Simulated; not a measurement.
# Gd3Ag3Ge3, PBE: a self-consistent calculation at fixed positions

Program: an electronic-structure code (development build), plane waves with its own PAW datasets. The cell is strained, with displaced atoms. It was generated, and needn't be a real material.

## Input

Lengths are in Å, energies in eV and positions fractional. Keys for the starting density, mixing and convergence are left out.

```yaml
crystal:
  lattice:
    - [6.914227, 0.005922, 0.079118]
    - [-3.451985, 6.252633, 0.014226]
    - [0.046752, 0.036699, 4.237791]
  atoms:
    - { symbol: Gd, position: [0.42014, 0.01205, 0.960644] }
    - { symbol: Gd, position: [0.564506, 0.580309, 0.015355] }
    - { symbol: Gd, position: [0.006952, 0.416466, 0.001049] }
    - { symbol: Ag, position: [0.712438, 0.992204, 0.532307] }
    - { symbol: Ag, position: [0.264845, 0.23576, 0.49409] }
    - { symbol: Ag, position: [0.950854, 0.714081, 0.523265] }
    - { symbol: Ge, position: [0.71798, 0.34195, 0.520091] }
    - { symbol: Ge, position: [0.34049, 0.684354, 0.521639] }
    - { symbol: Ge, position: [0.002174, 0.000787, 0.999437] }
kpoints:
  mp_grid: { grid: [3, 3, 4], shift: [0.5, 0.5, 0.5] }
magnetization:
  spin_polarized: false
scf:
  occupations: { method: fermi_dirac }
  lower_state_search: "off"
hamiltonian:
  pseudopotentials: { kind: paw }
  xc: pbe
basis:
  ecutwfc: 420
```

## Result

- Free energy: -63636.1140 eV per cell, -7070.6793 eV per atom (its zero depends on the PAW datasets)
- Energy extrapolated to zero smearing: -63634.8662 eV per cell
- Valence electrons: 153
- k-points at the start of the run: 18
- Spin: not polarised

Electrons near each atom are the smooth valence density's integral over a sphere (radii in Å: Gd 1.40, Ag 1.40, Ge 1.40). The spheres may overlap, only waves up to 11 Å⁻¹ are summed, and the values aren't ionic charges.

| Atom | Electrons |
|---|---|
| Gd 1 | 15.94 |
| Gd 2 | 15.89 |
| Gd 3 | 15.96 |
| Ag 4 | 18.29 |
| Ag 5 | 18.12 |
| Ag 6 | 18.22 |
| Ge 7 | 13.35 |
| Ge 8 | 13.19 |
| Ge 9 | 12.96 |

Long-wave Fourier components of the smooth valence density, as its integral over the cell times exp(-iG·r), in electrons:

| h k l | d, Å | Re | Im |
|---|---|---|---|
| 0 1 0 | 6.255 | 3.90 | -0.05 |
| 1 0 0 | 6.054 | 1.67 | 4.31 |
| 1 -1 0 | 6.047 | 1.01 | -0.41 |
| 0 0 1 | 4.237 | -17.1 | 9.71 |
| 1 1 0 | 3.573 | -8.37 | -0.12 |
| 1 -2 0 | 3.568 | 5.59 | 4.29 |
| 0 1 1 | 3.536 | -2.59 | 2.86 |
| 1 0 1 | 3.518 | -1.58 | -7.84 |
| 1 -1 1 | 3.488 | 4.23 | -3.38 |
| 0 1 -1 | 3.480 | 1.66 | -7.17 |
| 2 -1 0 | 3.457 | 3.32 | -17.0 |
| 1 -1 -1 | 3.451 | 2.94 | 8.75 |
| 1 0 -1 | 3.426 | 2.70 | -5.21 |
| 0 2 0 | 3.127 | 9.51 | -6.46 |

This state isn't known to be the ground state.
